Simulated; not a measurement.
# Cd3Si3As3, r2SCAN: a self-consistent calculation at fixed positions

Program: an electronic-structure code (development build), plane waves with its own PAW datasets. The cell is a known structure type with other elements put in, then strained and with its atoms displaced. It was generated, and needn't be a real material.

## Input

Lengths are in Å, energies in eV and positions fractional. Keys for the starting density, mixing and convergence are left out.

```yaml
crystal:
  lattice:
    - [7.291686, 0.00732, -0.016642]
    - [-3.639503, 6.22113, -0.002394]
    - [-0.009887, -0.00735, 4.297456]
  atoms:
    - { symbol: Cd, position: [0.291145, 0.020407, 0.056682] }
    - { symbol: Cd, position: [0.74291, 0.717681, 0.980922] }
    - { symbol: Cd, position: [0.965631, 0.218581, 0.977962] }
    - { symbol: Si, position: [0.32964, 0.689566, 0.9616] }
    - { symbol: Si, position: [0.647842, 0.286777, 0.960377] }
    - { symbol: Si, position: [0.002964, 0.991824, 0.487947] }
    - { symbol: As, position: [0.55714, 0.975397, 0.520228] }
    - { symbol: As, position: [0.390415, 0.400321, 0.519316] }
    - { symbol: As, position: [0.010567, 0.58061, 0.502441] }
kpoints:
  mp_grid: { grid: [3, 3, 4], shift: [0.0, 0.0, 0.5] }
magnetization:
  spin_polarized: false
scf:
  occupations: { method: cold, width: 0.0266 }
  lower_state_search: "off"
hamiltonian:
  pseudopotentials: { kind: paw }
  xc: r2scan
basis:
  ecutwfc: 500
```

## Result

- Free energy: -41309.6758 eV per cell, -4589.9640 eV per atom (its zero depends on the PAW datasets)
- Energy extrapolated to zero smearing: -41309.6761 eV per cell
- Valence electrons: 117
- k-points at the start of the run: 18
- Spin: not polarised

Electrons near each atom are the smooth valence density's integral over a sphere (radii in Å: Cd 1.40, Si 1.40, As 1.40). The spheres may overlap, only waves up to 11 Å⁻¹ are summed, and the values aren't ionic charges.

| Atom | Electrons |
|---|---|
| Cd 1 | 18.89 |
| Cd 2 | 18.65 |
| Cd 3 | 18.72 |
| Si 4 | 2.98 |
| Si 5 | 3.14 |
| Si 6 | 3.04 |
| As 7 | 13.83 |
| As 8 | 13.70 |
| As 9 | 13.70 |

Long-wave Fourier components of the smooth valence density, as its integral over the cell times exp(-iG·r), in electrons:

| h k l | d, Å | Re | Im |
|---|---|---|---|
| 1 0 0 | 6.297 | 2.36 | -0.54 |
| 1 -1 0 | 6.286 | 3.78 | -1.17 |
| 0 1 0 | 6.225 | 9.49 | -1.59 |
| 0 0 1 | 4.297 | 13.2 | 2.56 |
| 2 -1 0 | 3.646 | -22.3 | 15.0 |
| 1 1 0 | 3.610 | -26.9 | -11.6 |
| 1 -2 0 | 3.603 | -27.2 | -4.74 |
| 1 0 -1 | 3.559 | 21.5 | 7.69 |
| 1 -1 -1 | 3.551 | 25.3 | -4.43 |
| 1 -1 1 | 3.544 | 10.0 | -0.96 |
| 0 1 -1 | 3.542 | 18.8 | 2.73 |
| 1 0 1 | 3.540 | 7.88 | 8.73 |
| 0 1 1 | 3.531 | 19.1 | -7.80 |
| 2 0 0 | 3.149 | 7.00 | 13.3 |

This state isn't known to be the ground state.
